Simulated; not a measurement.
# Ir3ScB, PBE: a self-consistent calculation at fixed positions

Program: an electronic-structure code (development build), plane waves with its own PAW datasets. The cell is strained, with displaced atoms. It was generated, and needn't be a real material.

## Input

Lengths are in Å, energies in eV and positions fractional. Keys for the starting density, mixing and convergence are left out.

```yaml
crystal:
  lattice:
    - [4.034908, -0.028425, -0.00129]
    - [-0.028425, 4.031023, 0.016573]
    - [-0.00129, 0.016573, 4.036466]
  atoms:
    - { symbol: Ir, position: [0.006006, 0.499909, 0.488895], spin: 1, spin_axis: [-0.28755, -0.8794, 0.37942] }
    - { symbol: Ir, position: [0.502154, 0.999072, 0.518297], spin: 1, spin_axis: [0.74081, -0.35663, -0.56922] }
    - { symbol: Ir, position: [0.478707, 0.482409, 0.003569], spin: 1, spin_axis: [-0.6274, -0.27477, -0.72861] }
    - { symbol: Sc, position: [0.998717, 0.990647, 0.001482] }
    - { symbol: B, position: [0.499245, 0.50298, 0.50855] }
kpoints:
  mp_grid: { grid: [5, 5, 5], shift: [0.5, 0.0, 0.0] }
magnetization:
  noncollinear: true
  spin_orbit: false
scf:
  occupations: { method: fermi_dirac, width: 0.0145 }
hamiltonian:
  pseudopotentials: { kind: paw }
  xc: pbe
basis:
  ecutwfc: 420
```

## Result

- Free energy: -38100.3942 eV per cell, -7620.0788 eV per atom (its zero depends on the PAW datasets)
- Energy extrapolated to zero smearing: -38100.3928 eV per cell
- Valence electrons: 65
- k-points at the start of the run: 125
- Spin: spinor wavefunctions
- Total spin moment of the cell: about (0.0, 0.0, 0.0) μB

Electrons near each atom are the smooth valence density's integral over a sphere (radii in Å: Ir 1.40, Sc 1.40, B 1.15). The spheres may overlap, only waves up to 11 Å⁻¹ are summed, and the values aren't ionic charges. The spin moments are the program's own, under a smooth weight round each atom that overlaps its neighbours', so an atom can show some of a neighbour's spin and they needn't add up to the total.

| Atom | Electrons | Spin moment (x, y, z), μB |
|---|---|---|
| Ir 1 | 16.41 | 0.00, -0.01, -0.01 |
| Ir 2 | 16.42 | 0.00, -0.01, -0.01 |
| Ir 3 | 16.42 | 0.00, -0.01, -0.01 |
| Sc 4 | 9.83 | 0.00, 0.00, 0.00 |
| B 5 | 4.25 | 0.00, 0.00, 0.00 |

Long-wave Fourier components of the smooth valence density, as its integral over the cell times exp(-iG·r), in electrons:

| h k l | d, Å | Re | Im |
|---|---|---|---|
| 0 0 1 | 4.036 | -6.45 | 0.32 |
| 1 0 0 | 4.035 | -6.46 | -1.93 |
| 0 1 0 | 4.031 | -6.49 | -0.81 |
| 1 -1 0 | 2.872 | -2.17 | 0.50 |
| 0 1 1 | 2.864 | -2.10 | 1.06 |
| 1 0 -1 | 2.854 | -2.03 | 0.69 |
| 1 0 1 | 2.853 | -2.17 | -2.66 |
| 0 1 -1 | 2.841 | -2.03 | -2.59 |
| 1 1 0 | 2.832 | -2.42 | 3.08 |
| 1 -1 -1 | 2.347 | 26.1 | -0.05 |
| 1 -1 1 | 2.333 | 25.8 | -1.02 |
| 1 1 1 | 2.324 | 25.5 | 1.28 |
| 1 1 -1 | 2.312 | 25.3 | 2.22 |
| 0 0 2 | 2.018 | 21.7 | -0.91 |

This state isn't known to be the ground state.
